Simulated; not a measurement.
# I2O2Br2, r2SCAN: a self-consistent calculation at fixed positions

Program: an electronic-structure code (development build), plane waves with its own PAW datasets. The cell matches entry 9009193 of the Crystallography Open Database, at 1.032 times its volume per atom.

## Input

Lengths are in Å, energies in eV and positions fractional. Keys for the starting density, mixing and convergence are left out.

```yaml
crystal:
  lattice:
    - [4.09121, 0.0, 0.0]
    - [0.0, 3.648644, 0.0]
    - [0.0, 0.0, 8.739163]
  atoms:
    - { symbol: I, position: [0.0, 0.5, 0.113] }
    - { symbol: I, position: [0.5, 0.0, 0.887] }
    - { symbol: O, position: [0.0, 0.0, 0.98] }
    - { symbol: O, position: [0.5, 0.5, 0.02] }
    - { symbol: Br, position: [0.0, 0.0, 0.336] }
    - { symbol: Br, position: [0.5, 0.5, 0.664] }
kpoints:
  mp_grid: { grid: [5, 5, 2], shift: [0.5, 0.5, 0.5] }
magnetization:
  spin_polarized: false
scf:
  occupations: { method: fermi_dirac, width: 0.0823 }
  lower_state_search: "off"
hamiltonian:
  pseudopotentials: { kind: paw }
  xc: r2scan
basis:
  ecutwfc: 500
```

## Result

- Free energy: -21767.7220 eV per cell, -3627.9537 eV per atom (its zero depends on the PAW datasets)
- Energy extrapolated to zero smearing: -21767.6800 eV per cell
- Valence electrons: 60
- k-points at the start of the run: 9
- Spin: not polarised

Electrons near each atom are the smooth valence density's integral over a sphere (radii in Å: I 1.40, O 0.95, Br 1.40). The spheres may overlap, only waves up to 11 Å⁻¹ are summed, and the values aren't ionic charges.

| Atom | Electrons |
|---|---|
| I 1 | 15.19 |
| I 2 | 15.19 |
| O 3 | 5.72 |
| O 4 | 5.72 |
| Br 5 | 6.13 |
| Br 6 | 6.13 |

Long-wave Fourier components of the smooth valence density, as its integral over the cell times exp(-iG·r), in electrons:

| h k l | d, Å | Re | Im |
|---|---|---|---|
| 0 0 1 | 8.739 | 28.7 | 0.00 |
| 0 0 2 | 4.370 | 9.50 | 0.00 |
| 1 0 1 | 3.705 | 0.00 | -20.6 |
| 1 0 -1 | 3.705 | 0.00 | 20.6 |
| 0 1 1 | 3.367 | 0.00 | 9.49 |
| 0 1 -1 | 3.367 | 0.00 | -9.49 |
| 1 0 2 | 2.986 | 0.00 | -12.5 |
| 1 0 -2 | 2.986 | 0.00 | 12.5 |
| 0 0 3 | 2.913 | 3.17 | 0.00 |
| 0 1 2 | 2.801 | 0.00 | 25.2 |
| 0 1 -2 | 2.801 | 0.00 | -25.2 |
| 1 1 0 | 2.723 | -5.48 | 0.00 |
| 1 -1 0 | 2.723 | -5.48 | 0.00 |
| 1 1 1 | 2.600 | -7.51 | 0.00 |

This state isn't known to be the ground state.
